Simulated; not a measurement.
# CH4, r2SCAN: a self-consistent calculation at fixed positions

Program: an electronic-structure code (development build), plane waves with its own PAW datasets. The system is an isolated atom, molecule or cluster in a periodic box.

## Input

Lengths are in Å, energies in eV and positions fractional. Keys for the starting density, mixing and convergence are left out.

```yaml
crystal:
  lattice:
    - [12.415569, 0.0, 0.0]
    - [0.0, 12.14427, 0.0]
    - [0.0, 0.0, 12.461693]
  atoms:
    - { symbol: C, position: [0.492030616, 0.502567737, 0.50042803] }
    - { symbol: H, position: [0.49717261, 0.556478011, 0.567775339] }
    - { symbol: H, position: [0.433830381, 0.443521989, 0.509440414] }
    - { symbol: H, position: [0.471866306, 0.55582435, 0.432224661] }
    - { symbol: H, position: [0.566169619, 0.471603298, 0.490446042] }
kpoints:
  mp_grid: { grid: [1, 1, 1], shift: [0.0, 0.0, 0.0] }
magnetization:
  spin_polarized: false
scf:
  occupations: { method: fermi_dirac }
  lower_state_search: "off"
hamiltonian:
  pseudopotentials: { kind: paw }
  xc: r2scan
basis:
  ecutwfc: 500
```

## Result

- Free energy: -316.4441 eV per cell, -63.2888 eV per atom (its zero depends on the PAW datasets)
- Energy extrapolated to zero smearing: -316.4441 eV per cell
- Valence electrons: 8
- k-points at the start of the run: 1
- Spin: not polarised

Electrons near each atom are the smooth valence density's integral over a sphere (radii in Å: C 1.06, H 0.66). The spheres may overlap, only waves up to 11 Å⁻¹ are summed, and the values aren't ionic charges.

| Atom | Electrons |
|---|---|
| C 1 | 4.80 |
| H 2 | 0.91 |
| H 3 | 0.96 |
| H 4 | 0.87 |
| H 5 | 1.00 |

Long-wave Fourier components of the smooth valence density, as its integral over the cell times exp(-iG·r), in electrons:

| h k l | d, Å | Re | Im |
|---|---|---|---|
| 0 0 1 | 12.462 | -7.61 | 0.01 |
| 1 0 0 | 12.416 | -7.60 | -0.39 |
| 0 1 0 | 12.144 | -7.58 | 0.22 |
| 1 0 1 | 8.795 | 7.22 | 0.34 |
| 1 0 -1 | 8.795 | 7.24 | 0.37 |
| 0 1 1 | 8.697 | 7.22 | -0.17 |
| 0 1 -1 | 8.697 | 7.21 | -0.16 |
| 1 1 0 | 8.682 | 7.21 | 0.10 |
| 1 -1 0 | 8.682 | 7.20 | 0.60 |
| 1 1 1 | 7.123 | -6.85 | -0.15 |
| 1 1 -1 | 7.123 | -6.87 | -0.12 |
| 1 -1 1 | 7.123 | -6.84 | -0.48 |
| 1 -1 -1 | 7.123 | -6.87 | -0.56 |
| 0 0 2 | 6.231 | 6.55 | -0.02 |

This state isn't known to be the ground state.
